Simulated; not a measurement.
# Se2Rb4, a composed functional: a self-consistent calculation at fixed positions

Program: an electronic-structure code (development build), plane waves with its own PAW datasets. The cell is a known structure type with other elements put in, then strained and with its atoms displaced. It was generated, and needn't be a real material.

## Input

Lengths are in Å, energies in eV and positions fractional. Keys for the starting density, mixing and convergence are left out.

```yaml
crystal:
  lattice:
    - [2.950147, 5.335068, -0.062951]
    - [-2.863569, 5.285081, 0.093428]
    - [-0.214618, 0.024149, 8.662335]
  atoms:
    - { symbol: Se, position: [0.304337, 0.292337, 0.282271] }
    - { symbol: Se, position: [0.713321, 0.724461, 0.801943] }
    - { symbol: Rb, position: [0.991818, 0.006965, 0.00503] }
    - { symbol: Rb, position: [0.041816, 0.960623, 0.435272] }
    - { symbol: Rb, position: [0.683822, 0.680258, 0.266972] }
    - { symbol: Rb, position: [0.33501, 0.349965, 0.652934] }
kpoints:
  mp_grid: { grid: [4, 4, 2], shift: [0.0, 0.5, 0.5] }
magnetization:
  spin_polarized: false
scf:
  occupations: { method: fermi_dirac, width: 0.0158 }
  lower_state_search: "off"
hamiltonian:
  pseudopotentials: { kind: paw }
  xc: { exchange: { rpw86: 0.86, rpbe: 0.14 }, correlation: pbesol }
basis:
  ecutwfc: 420
```

## Result

- Free energy: -24242.9206 eV per cell, -4040.4868 eV per atom (its zero depends on the PAW datasets)
- Energy extrapolated to zero smearing: -24242.9206 eV per cell
- Valence electrons: 68
- k-points at the start of the run: 16
- Spin: not polarised

Electrons near each atom are the smooth valence density's integral over a sphere (radii in Å: Se 1.40, Rb 1.40). The spheres may overlap, only waves up to 11 Å⁻¹ are summed, and the values aren't ionic charges.

| Atom | Electrons |
|---|---|
| Se 1 | 14.97 |
| Se 2 | 14.86 |
| Rb 3 | 7.42 |
| Rb 4 | 7.44 |
| Rb 5 | 7.48 |
| Rb 6 | 7.47 |

Long-wave Fourier components of the smooth valence density, as the integral over the cell of the density times exp(-iG·r), in electrons:

| h k l | d, Å | Re | Im |
|---|---|---|---|
| 0 0 1 | 8.653 | -2.83 | -5.15 |
| 1 1 0 | 5.309 | -18.9 | 3.79 |
| 1 0 0 | 5.132 | -1.20 | -0.61 |
| 0 1 0 | 5.059 | 0.14 | 2.21 |
| 1 1 1 | 4.538 | 3.88 | -7.40 |
| 1 1 -1 | 4.513 | -2.75 | -4.27 |
| 1 0 -1 | 4.499 | 18.5 | 12.0 |
| 0 1 1 | 4.462 | -12.4 | 6.05 |
| 1 0 1 | 4.334 | -13.1 | 9.68 |
| 0 0 2 | 4.327 | -20.7 | 13.0 |
| 0 1 -1 | 4.279 | 18.2 | 8.71 |
| 1 0 -2 | 3.380 | 22.8 | -4.13 |
| 0 1 2 | 3.369 | 7.31 | 1.83 |
| 1 1 2 | 3.365 | 34.1 | -6.72 |

This state isn't known to be the ground state.
